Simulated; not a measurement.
# NdRh3, a composed functional +U: a self-consistent calculation at fixed positions

Program: an electronic-structure code (development build), plane waves with its own PAW datasets. The cell is a known structure type with other elements put in, at an estimated volume. It was generated, and needn't be a real material.

## Input

Lengths are in Å, energies in eV and positions fractional. Keys for the starting density, mixing and convergence are left out.

```yaml
crystal:
  lattice:
    - [3.838821, 0.0, 0.0]
    - [0.0, 3.838821, 0.0]
    - [0.0, 0.0, 3.838821]
  atoms:
    - { symbol: Nd, position: [0.0, 0.0, 0.0] }
    - { symbol: Rh, position: [0.0, 0.5, 0.5] }
    - { symbol: Rh, position: [0.5, 0.0, 0.5] }
    - { symbol: Rh, position: [0.5, 0.5, 0.0] }
kpoints:
  mp_grid: { grid: [5, 5, 5], shift: [0.5, 0.5, 0.5] }
magnetization:
  spin_polarized: false
scf:
  occupations: { method: fermi_dirac }
hamiltonian:
  pseudopotentials: { kind: paw }
  xc: { exchange: r2scan, correlation: pbesol }
  hubbard:
    projectors: all-electron-ortho-atomic
    sites: [{ species: Nd, l: f, u: 3.37, j: 0.83 }]
basis:
  ecutwfc: 500
```

## Result

- Free energy: -26622.1820 eV per cell, -6655.5455 eV per atom (its zero depends on the PAW datasets)
- Energy extrapolated to zero smearing: -26622.0991 eV per cell
- Valence electrons: 65
- k-points at the start of the run: 63 (the crystal's symmetry wasn't imposed)
- Spin: not polarised

Electrons near each atom are the smooth valence density's integral over a sphere (radii in Å: Nd 1.40, Rh 1.40). The spheres may overlap, only waves up to 11 Å⁻¹ are summed, and the values aren't ionic charges.

| Atom | Electrons |
|---|---|
| Nd 1 | 12.22 |
| Rh 2 | 16.70 |
| Rh 3 | 16.71 |
| Rh 4 | 16.71 |

Eigenvalues of the Hubbard occupation matrices (for one spin):

- Nd 1 4f: 0.03 0.03 0.04 0.09 0.11 0.37 0.97

Long-wave Fourier components of the smooth valence density, as the integral over the cell of the density times exp(-iG·r), in electrons:

| h k l | d, Å | Re | Im |
|---|---|---|---|
| 0 0 1 | 3.839 | -4.15 | 0.00 |
| 0 1 0 | 3.839 | -4.15 | 0.00 |
| 1 0 0 | 3.839 | -4.15 | 0.00 |
| 0 1 1 | 2.715 | -4.18 | 0.00 |
| 0 1 -1 | 2.715 | -4.18 | 0.00 |
| 1 0 1 | 2.715 | -4.18 | 0.00 |
| 1 0 -1 | 2.715 | -4.19 | 0.00 |
| 1 1 0 | 2.715 | -4.17 | 0.00 |
| 1 -1 0 | 2.715 | -4.17 | 0.00 |
| 1 1 1 | 2.216 | 27.1 | 0.00 |
| 1 1 -1 | 2.216 | 27.2 | 0.00 |
| 1 -1 1 | 2.216 | 27.1 | 0.00 |
| 1 -1 -1 | 2.216 | 27.2 | 0.00 |
| 0 0 2 | 1.919 | 21.5 | 0.00 |

This state isn't known to be the ground state. Spin polarisation was switched off, and a magnetic state may lie much lower.
